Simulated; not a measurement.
# Rh3Sc, r2SCAN: a self-consistent calculation at fixed positions

Program: an electronic-structure code (development build), plane waves with its own PAW datasets. The cell matches entry 2310176 of the Crystallography Open Database, at 1.017 times its volume per atom.

## Input

Lengths are in Å, energies in eV and positions fractional. Keys for the starting density, mixing and convergence are left out.

```yaml
crystal:
  lattice:
    - [3.921763, 0.0, 0.0]
    - [0.0, 3.921763, 0.0]
    - [0.0, 0.0, 3.921763]
  atoms:
    - { symbol: Rh, position: [0.0, 0.5, 0.5] }
    - { symbol: Rh, position: [0.5, 0.0, 0.5] }
    - { symbol: Rh, position: [0.5, 0.5, 0.0] }
    - { symbol: Sc, position: [0.0, 0.0, 0.0] }
kpoints:
  mp_grid: { grid: [5, 5, 5], shift: [0.5, 0.5, 0.5] }
magnetization:
  spin_polarized: false
scf:
  occupations: { method: fermi_dirac }
  lower_state_search: "off"
hamiltonian:
  pseudopotentials: { kind: paw }
  xc: r2scan
basis:
  ecutwfc: 500
```

## Result

- Free energy: -21389.0767 eV per cell, -5347.2692 eV per atom (its zero depends on the PAW datasets)
- Energy extrapolated to zero smearing: -21389.0243 eV per cell
- Valence electrons: 62
- k-points at the start of the run: 10
- Spin: not polarised

Electrons near each atom are the smooth valence density's integral over a sphere (radii in Å: Rh 1.40, Sc 1.40). The spheres may overlap, only waves up to 11 Å⁻¹ are summed, and the values aren't ionic charges.

| Atom | Electrons |
|---|---|
| Rh 1 | 16.37 |
| Rh 2 | 16.37 |
| Rh 3 | 16.37 |
| Sc 4 | 9.82 |

Long-wave Fourier components of the smooth valence density, as its integral over the cell times exp(-iG·r), in electrons:

| h k l | d, Å | Re | Im |
|---|---|---|---|
| 0 0 1 | 3.922 | -5.15 | 0.00 |
| 0 1 0 | 3.922 | -5.15 | 0.00 |
| 1 0 0 | 3.922 | -5.15 | 0.00 |
| 0 1 1 | 2.773 | -4.12 | 0.00 |
| 0 1 -1 | 2.773 | -4.12 | 0.00 |
| 1 0 1 | 2.773 | -4.12 | 0.00 |
| 1 0 -1 | 2.773 | -4.12 | 0.00 |
| 1 1 0 | 2.773 | -4.12 | 0.00 |
| 1 -1 0 | 2.773 | -4.12 | 0.00 |
| 1 1 1 | 2.264 | 28.5 | 0.00 |
| 1 1 -1 | 2.264 | 28.5 | 0.00 |
| 1 -1 1 | 2.264 | 28.5 | 0.00 |
| 1 -1 -1 | 2.264 | 28.5 | 0.00 |
| 0 0 2 | 1.961 | 23.3 | 0.00 |

This state isn't known to be the ground state.
